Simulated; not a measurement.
# Ba4Si4Zn4, a composed functional: a self-consistent calculation at fixed positions

Program: an electronic-structure code (development build), plane waves with its own PAW datasets. The cell is a slab in vacuum. It was generated, and needn't be a real material.

## Input

Lengths are in Å, energies in eV and positions fractional. Keys for the starting density, mixing and convergence are left out.

```yaml
crystal:
  lattice:
    - [9.430005, 0.0, 0.0]
    - [-0.092345, -4.236353, 0.0]
    - [0.0, 0.0, 23.39600057]
  atoms:
    - { symbol: Ba, position: [0.016679, 0.047528, 0.37247621] }
    - { symbol: Ba, position: [0.017805, 0.578223, 0.52621939] }
    - { symbol: Ba, position: [0.503084, 0.150868, 0.36330996] }
    - { symbol: Ba, position: [0.503268, 0.588903, 0.52797265] }
    - { symbol: Si, position: [0.271715, 0.644629, 0.42957693] }
    - { symbol: Si, position: [0.266961, 0.037952, 0.58068363] }
    - { symbol: Si, position: [0.742089, 0.030309, 0.47566996] }
    - { symbol: Si, position: [0.764474, 0.557112, 0.63669004] }
    - { symbol: Zn, position: [0.753419, 0.590623, 0.42869023] }
    - { symbol: Zn, position: [0.760266, 0.091265, 0.58741476] }
    - { symbol: Zn, position: [0.264349, 0.105817, 0.47029631] }
    - { symbol: Zn, position: [0.277775, 0.52759, 0.62693011] }
kpoints:
  mp_grid: { grid: [2, 4, 1], shift: [0.5, 0.0, 0.0] }
magnetization:
  spin_polarized: false
scf:
  occupations: { method: fermi_dirac }
  lower_state_search: "off"
hamiltonian:
  pseudopotentials: { kind: paw }
  xc: { exchange: r2scan, correlation: pbesol }
efield:
  axis: 3
  dipole_correction: true
  amplitude: -0.13
basis:
  ecutwfc: 500
```

## Result

- Free energy: -39784.5825 eV per cell, -3315.3819 eV per atom (its zero depends on the PAW datasets)
- Energy extrapolated to zero smearing: -39784.4547 eV per cell
- Valence electrons: 104
- k-points at the start of the run: 4
- Spin: not polarised

Electrons near each atom are the smooth valence density's integral over a sphere (radii in Å: Ba 1.40, Si 1.40, Zn 1.40). The spheres may overlap, only waves up to 11 Å⁻¹ are summed, and the values aren't ionic charges.

| Atom | Electrons |
|---|---|
| Ba 1 | 7.36 |
| Ba 2 | 7.38 |
| Ba 3 | 7.35 |
| Ba 4 | 7.43 |
| Si 5 | 3.46 |
| Si 6 | 3.34 |
| Si 7 | 3.42 |
| Si 8 | 3.01 |
| Zn 9 | 11.45 |
| Zn 10 | 11.35 |
| Zn 11 | 11.58 |
| Zn 12 | 11.20 |

Long-wave Fourier components of the smooth valence density, as its integral over the cell times exp(-iG·r), in electrons:

| h k l | d, Å | Re | Im |
|---|---|---|---|
| 0 0 1 | 23.396 | -86.9 | -0.99 |
| 0 0 2 | 11.698 | 46.3 | 0.62 |
| 1 0 0 | 9.428 | -2.87 | -1.19 |
| 1 0 1 | 8.745 | 4.63 | 0.36 |
| 1 0 -1 | 8.745 | -0.60 | 1.16 |
| 0 0 3 | 7.799 | -5.57 | 0.10 |
| 1 0 2 | 7.341 | -3.50 | 0.87 |
| 1 0 -2 | 7.341 | 3.04 | -0.97 |
| 1 0 3 | 6.009 | 0.16 | -0.51 |
| 1 0 -3 | 6.009 | -1.93 | 1.83 |
| 0 0 4 | 5.849 | -16.9 | 1.06 |
| 1 0 4 | 4.970 | 3.74 | -3.65 |
| 1 0 -4 | 4.970 | -2.86 | -4.75 |
| 2 0 0 | 4.714 | -26.0 | 5.39 |

This state isn't known to be the ground state.
